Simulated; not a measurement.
# N4C4Na4S4, r2SCAN: a self-consistent calculation at fixed positions

Program: an electronic-structure code (development build), plane waves with its own PAW datasets. The cell is a slab in vacuum. It was generated, and needn't be a real material.

## Input

Lengths are in Å, energies in eV and positions fractional. Keys for the starting density, mixing and convergence are left out.

```yaml
crystal:
  lattice:
    - [5.745688, 0.0, 0.0]
    - [-0.347108, -14.136365, 0.0]
    - [0.0, 0.0, 15.839439]
  atoms:
    - { symbol: "N", position: [0.724559, 0.993168, 0.17006] }
    - { symbol: "N", position: [0.794385, 0.452546, 0.051395] }
    - { symbol: "N", position: [0.292174, 0.069819, 0.021306] }
    - { symbol: "N", position: [0.219521, 0.610762, 0.141176] }
    - { symbol: C, position: [0.896866, 0.944848, 0.182721] }
    - { symbol: C, position: [0.623836, 0.406949, 0.06476] }
    - { symbol: C, position: [0.121827, 0.117309, 0.009936] }
    - { symbol: C, position: [0.39257, 0.656484, 0.127552] }
    - { symbol: Na, position: [0.942789, 0.610752, 0.009471] }
    - { symbol: Na, position: [0.569168, 0.149359, 0.129062] }
    - { symbol: Na, position: [0.080305, 0.45215, 0.181221] }
    - { symbol: Na, position: [0.447197, 0.913514, 0.062963] }
    - { symbol: S, position: [0.140191, 0.882113, 0.199223] }
    - { symbol: S, position: [0.38804, 0.340521, 0.081459] }
    - { symbol: S, position: [0.904776, 0.262166, 0.22992] }
    - { symbol: S, position: [0.628038, 0.722689, 0.112862] }
kpoints:
  mp_grid: { grid: [3, 2, 1], shift: [0.0, 0.0, 0.0] }
magnetization:
  spin_polarized: false
scf:
  occupations: { method: fermi_dirac }
  lower_state_search: "off"
hamiltonian:
  pseudopotentials: { kind: paw }
  xc: r2scan
basis:
  ecutwfc: 500
```

## Result

- Free energy: -12123.0570 eV per cell, -757.6911 eV per atom (its zero depends on the PAW datasets)
- Energy extrapolated to zero smearing: -12122.8465 eV per cell
- Valence electrons: 96
- k-points at the start of the run: 4
- Spin: not polarised

Electrons near each atom are the smooth valence density's integral over a sphere (radii in Å: N 1.02, C 1.06, Na 1.40, S 1.32). The spheres may overlap, only waves up to 11 Å⁻¹ are summed, and the values aren't ionic charges.

| Atom | Electrons |
|---|---|
| N 1 | 5.15 |
| N 2 | 5.30 |
| N 3 | 5.21 |
| N 4 | 5.27 |
| C 5 | 4.52 |
| C 6 | 4.79 |
| C 7 | 4.25 |
| C 8 | 4.76 |
| Na 9 | 8.14 |
| Na 10 | 8.16 |
| Na 11 | 8.18 |
| Na 12 | 8.19 |
| S 13 | 5.48 |
| S 14 | 5.58 |
| S 15 | 4.89 |
| S 16 | 5.64 |

Long-wave Fourier components of the smooth valence density, as its integral over the cell times exp(-iG·r), in electrons:

| h k l | d, Å | Re | Im |
|---|---|---|---|
| 0 0 1 | 15.839 | 65.6 | -55.0 |
| 0 1 0 | 14.136 | -0.37 | -1.30 |
| 0 1 1 | 10.547 | -3.38 | -0.33 |
| 0 1 -1 | 10.547 | -0.48 | 2.13 |
| 0 0 2 | 7.920 | 11.0 | -58.6 |
| 0 2 0 | 7.068 | 13.4 | -1.73 |
| 0 1 2 | 6.909 | -2.08 | 2.80 |
| 0 1 -2 | 6.909 | -5.03 | 1.56 |
| 0 2 1 | 6.455 | 16.7 | -11.6 |
| 0 2 -1 | 6.455 | 6.00 | -0.72 |
| 1 0 0 | 5.744 | 0.14 | -0.97 |
| 1 0 1 | 5.400 | -5.42 | -3.07 |
| 1 0 -1 | 5.400 | -6.34 | 0.12 |
| 1 -1 0 | 5.368 | -17.5 | -2.92 |

This state isn't known to be the ground state.
